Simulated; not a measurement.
# O4Au2F2S2, a composed functional: a self-consistent calculation at fixed positions

Program: an electronic-structure code (development build), plane waves with its own PAW datasets. The cell is a known structure type with other elements put in, at an estimated volume. It was generated, and needn't be a real material.

## Input

Lengths are in Å, energies in eV and positions fractional. Keys for the starting density, mixing and convergence are left out.

```yaml
crystal:
  lattice:
    - [6.399366, 0.0, 0.0]
    - [0.0, 5.205345, 0.0]
    - [-1.303873, 0.0, 4.078203]
  atoms:
    - { symbol: O, position: [0.6891, 0.0363, 0.3323] }
    - { symbol: O, position: [0.3109, 0.5363, 0.6677] }
    - { symbol: O, position: [0.3109, 0.9637, 0.6677] }
    - { symbol: O, position: [0.6891, 0.4637, 0.3323] }
    - { symbol: Au, position: [0.2894, 0.25, 0.1517] }
    - { symbol: Au, position: [0.7106, 0.75, 0.8483] }
    - { symbol: F, position: [0.8814, 0.25, 0.7818] }
    - { symbol: F, position: [0.1186, 0.75, 0.2182] }
    - { symbol: S, position: [0.8278, 0.25, 0.4245] }
    - { symbol: S, position: [0.1722, 0.75, 0.5755] }
kpoints:
  mp_grid: { grid: [3, 4, 5], shift: [0.5, 0.0, 0.0] }
magnetization:
  spin_polarized: false
scf:
  occupations: { method: fermi_dirac, width: 0.0183 }
  lower_state_search: "off"
hamiltonian:
  pseudopotentials: { kind: paw }
  xc: { exchange: { b88: 0.71, slater: 0.29 }, correlation: vwn5 }
total_charge: -2
basis:
  ecutwfc: 420
```

## Result

- Free energy: -32013.1067 eV per cell, -3201.3107 eV per atom (its zero depends on the PAW datasets)
- Energy extrapolated to zero smearing: -32013.1039 eV per cell
- Valence electrons: 90
- k-points at the start of the run: 24
- Spin: not polarised

Electrons near each atom are the smooth valence density's integral over a sphere (radii in Å: O 0.95, Au 1.40, F 0.96, S 1.32). The spheres may overlap, only waves up to 11 Å⁻¹ are summed, and the values aren't ionic charges.

| Atom | Electrons |
|---|---|
| O 1 | 6.09 |
| O 2 | 6.09 |
| O 3 | 6.09 |
| O 4 | 6.09 |
| Au 5 | 17.91 |
| Au 6 | 17.91 |
| F 7 | 7.00 |
| F 8 | 7.00 |
| S 9 | 10.10 |
| S 10 | 10.10 |

Long-wave Fourier components of the smooth valence density, as its integral over the cell times exp(-iG·r), in electrons:

| h k l | d, Å | Re | Im |
|---|---|---|---|
| 1 0 0 | 6.095 | -2.55 | 0.00 |
| 0 0 1 | 4.078 | 2.76 | 0.00 |
| 1 0 -1 | 3.999 | 9.88 | 0.00 |
| 1 1 0 | 3.958 | -9.55 | 0.00 |
| 1 -1 0 | 3.958 | 9.55 | 0.00 |
| 0 1 1 | 3.210 | -15.9 | 0.00 |
| 0 1 -1 | 3.210 | 15.9 | 0.00 |
| 1 1 -1 | 3.171 | -31.4 | 0.00 |
| 1 -1 -1 | 3.171 | 31.4 | 0.00 |
| 2 0 0 | 3.048 | -35.9 | 0.00 |
| 1 0 1 | 2.994 | -9.97 | 0.00 |
| 2 0 -1 | 2.901 | 6.90 | 0.00 |
| 2 1 0 | 2.630 | 20.4 | 0.00 |
| 2 -1 0 | 2.630 | -20.4 | 0.00 |

This state isn't known to be the ground state.
